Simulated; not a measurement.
# Pr2H4CaTiO3, PBE: a self-consistent calculation at fixed positions

Program: an electronic-structure code (development build), plane waves with its own PAW datasets. The cell is a stack of two films. It was generated, and needn't be a real material.

## Input

Lengths are in Å, energies in eV and positions fractional. Keys for the starting density, mixing and convergence are left out.

```yaml
crystal:
  lattice:
    - [3.948419, 0.02868, 0.014423]
    - [-0.02868, -3.961105, -0.001821]
    - [0.036098, 0.004558, 9.88653]
  atoms:
    - { symbol: Pr, position: [0.763193, 0.31925, 0.056461] }
    - { symbol: Pr, position: [0.325378, 0.800684, 0.348839] }
    - { symbol: H, position: [0.819892, 0.860394, 0.210403] }
    - { symbol: H, position: [0.31602, 0.32319, 0.519626] }
    - { symbol: H, position: [0.287335, 0.349138, 0.197392] }
    - { symbol: H, position: [0.830843, 0.797968, 0.493461] }
    - { symbol: Ca, position: [0.678086, 0.558055, 0.708215] }
    - { symbol: Ti, position: [0.24134, 0.049628, 0.883125] }
    - { symbol: O, position: [0.171368, 0.031364, 0.700805] }
    - { symbol: O, position: [0.187286, 0.581775, 0.883076] }
    - { symbol: O, position: [0.666356, 0.093229, 0.891695] }
kpoints:
  mp_grid: { grid: [5, 5, 2], shift: [0.0, 0.0, 0.5] }
magnetization:
  spin_polarized: false
scf:
  occupations: { method: fermi_dirac }
  lower_state_search: "off"
hamiltonian:
  pseudopotentials: { kind: paw }
  xc: pbe
basis:
  ecutwfc: 420
```

## Result

- Free energy: -19956.5607 eV per cell, -1814.2328 eV per atom (its zero depends on the PAW datasets)
- Energy extrapolated to zero smearing: -19956.1060 eV per cell
- Valence electrons: 70
- k-points at the start of the run: 25
- Spin: not polarised

Electrons near each atom are the smooth valence density's integral over a sphere (radii in Å: Pr 1.40, H 0.66, Ca 1.40, Ti 1.40, O 0.95). The spheres may overlap, only waves up to 11 Å⁻¹ are summed, and the values aren't ionic charges.

| Atom | Electrons |
|---|---|
| Pr 1 | 10.91 |
| Pr 2 | 10.29 |
| H 3 | 0.65 |
| H 4 | 0.59 |
| H 5 | 0.66 |
| H 6 | 0.63 |
| Ca 7 | 8.35 |
| Ti 8 | 12.72 |
| O 9 | 5.61 |
| O 10 | 5.72 |
| O 11 | 6.01 |

Long-wave Fourier components of the smooth valence density, as its integral over the cell times exp(-iG·r), in electrons:

| h k l | d, Å | Re | Im |
|---|---|---|---|
| 0 0 1 | 9.886 | 15.8 | 14.2 |
| 0 0 2 | 4.943 | -4.00 | 14.7 |
| 0 1 0 | 3.961 | 5.86 | -1.32 |
| 1 0 0 | 3.948 | -3.17 | -6.76 |
| 0 1 -1 | 3.678 | -1.88 | -15.7 |
| 1 0 1 | 3.676 | 4.28 | 5.58 |
| 0 1 1 | 3.676 | 5.85 | -9.77 |
| 1 0 -1 | 3.657 | 0.21 | 1.95 |
| 0 0 3 | 3.295 | 4.79 | 0.93 |
| 1 0 2 | 3.096 | 17.7 | 1.75 |
| 0 1 -2 | 3.092 | 5.39 | -17.8 |
| 0 1 2 | 3.090 | -6.58 | 2.77 |
| 1 0 -2 | 3.074 | -14.9 | 7.46 |
| 1 -1 0 | 2.817 | -5.23 | -9.52 |

This state isn't known to be the ground state.
